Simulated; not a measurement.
# Ba12Ga8Al8Si, r2SCAN: a self-consistent calculation at fixed positions

Program: an electronic-structure code (development build), plane waves with its own PAW datasets. The cell is a crystal's, with a point defect. It was generated, and needn't be a real material.

## Input

Lengths are in Å, energies in eV and positions fractional. Keys for the starting density, mixing and convergence are left out.

```yaml
crystal:
  lattice:
    - [-0.040754, 0.036253, 10.409739]
    - [8.615213, -0.030043, -0.03372]
    - [2.129029, 10.000223, -2.575957]
  atoms:
    - { symbol: Ba, position: [0.003765, 0.24791, 0.000377] }
    - { symbol: Ba, position: [0.004293, 0.748534, 0.997619] }
    - { symbol: Ba, position: [0.49592, 0.756564, 0.00478] }
    - { symbol: Ba, position: [0.493909, 0.241767, 0.997855] }
    - { symbol: Ga, position: [0.175842, 0.323866, 0.719059] }
    - { symbol: Ga, position: [0.178436, 0.821851, 0.728484] }
    - { symbol: Ga, position: [0.687451, 0.80897, 0.742513] }
    - { symbol: Ga, position: [0.674977, 0.315462, 0.730014] }
    - { symbol: Ga, position: [0.314545, 0.685605, 0.269524] }
    - { symbol: Ga, position: [0.307846, 0.182222, 0.266303] }
    - { symbol: Ga, position: [0.813919, 0.18277, 0.259759] }
    - { symbol: Ga, position: [0.811098, 0.676199, 0.260649] }
    - { symbol: Al, position: [0.205343, 0.533541, 0.872891] }
    - { symbol: Al, position: [0.217872, 0.024252, 0.877642] }
    - { symbol: Al, position: [0.714736, 0.032376, 0.873957] }
    - { symbol: Al, position: [0.711892, 0.52042, 0.871704] }
    - { symbol: Al, position: [0.27844, 0.475876, 0.126264] }
    - { symbol: Al, position: [0.288716, 0.96477, 0.13305] }
    - { symbol: Al, position: [0.785562, 0.961873, 0.127074] }
    - { symbol: Al, position: [0.779054, 0.467056, 0.128999] }
    - { symbol: Ba, position: [0.102497, 0.415141, 0.370093] }
    - { symbol: Ba, position: [0.082926, 0.905485, 0.373655] }
    - { symbol: Ba, position: [0.598827, 0.905071, 0.362946] }
    - { symbol: Ba, position: [0.601605, 0.392836, 0.373124] }
    - { symbol: Ba, position: [0.406674, 0.593707, 0.626343] }
    - { symbol: Ba, position: [0.403048, 0.103958, 0.63507] }
    - { symbol: Ba, position: [0.912386, 0.096768, 0.63314] }
    - { symbol: Ba, position: [0.909803, 0.594685, 0.633039] }
    - { symbol: Si, position: [0.843634, 0.855432, 0.464982] }
kpoints:
  mp_grid: { grid: [2, 2, 2], shift: [0.0, 0.5, 0.5] }
magnetization:
  spin_polarized: false
scf:
  occupations: { method: gaussian, width: 0.0312 }
  lower_state_search: "off"
hamiltonian:
  pseudopotentials: { kind: paw }
  xc: r2scan
basis:
  ecutwfc: 500
```

## Result

- Free energy: -106864.5297 eV per cell, -3684.9838 eV per atom (its zero depends on the PAW datasets)
- Energy extrapolated to zero smearing: -106864.5232 eV per cell
- Valence electrons: 252
- k-points at the start of the run: 4
- Spin: not polarised

Electrons near each atom are the smooth valence density's integral over a sphere (radii in Å: Ba 1.40, Ga 1.40, Al 1.40, Si 1.40). The spheres may overlap, only waves up to 11 Å⁻¹ are summed, and the values aren't ionic charges.

| Atom | Electrons |
|---|---|
| Ba 1 | 7.38 |
| Ba 2 | 7.39 |
| Ba 3 | 7.39 |
| Ba 4 | 7.39 |
| Ga 5 | 11.99 |
| Ga 6 | 12.01 |
| Ga 7 | 11.97 |
| Ga 8 | 12.05 |
| Ga 9 | 12.06 |
| Ga 10 | 12.01 |
| Ga 11 | 12.03 |
| Ga 12 | 12.08 |
| Al 13 | 2.06 |
| Al 14 | 2.05 |
| Al 15 | 2.09 |
| Al 16 | 2.07 |
| Al 17 | 2.07 |
| Al 18 | 2.11 |
| Al 19 | 2.10 |
| Al 20 | 2.07 |
| Ba 21 | 7.37 |
| Ba 22 | 7.42 |
| Ba 23 | 7.51 |
| Ba 24 | 7.36 |
| Ba 25 | 7.36 |
| Ba 26 | 7.37 |
| Ba 27 | 7.41 |
| Ba 28 | 7.50 |
| Si 29 | 3.52 |

Long-wave Fourier components of the smooth valence density, as its integral over the cell times exp(-iG·r), in electrons:

| h k l | d, Å | Re | Im |
|---|---|---|---|
| 1 0 0 | 10.092 | 3.70 | 2.32 |
| 0 0 1 | 10.016 | -12.2 | -0.88 |
| 0 1 0 | 8.434 | 1.88 | 2.57 |
| 1 0 -1 | 8.183 | -3.93 | -1.38 |
| 0 1 1 | 7.217 | 1.30 | -2.14 |
| 1 1 0 | 6.612 | -1.56 | 4.02 |
| 1 0 1 | 6.371 | -1.93 | -0.08 |
| 1 -1 0 | 6.340 | 3.22 | -0.93 |
| 1 -1 -1 | 6.303 | -6.51 | -0.51 |
| 0 1 -1 | 5.888 | -0.66 | 0.25 |
| 1 1 -1 | 5.520 | -0.16 | -4.20 |
| 1 1 1 | 5.516 | -1.37 | -3.44 |
| 2 0 0 | 5.046 | -29.4 | -1.58 |
| 2 0 -1 | 5.029 | -25.4 | -5.82 |

This state isn't known to be the ground state.
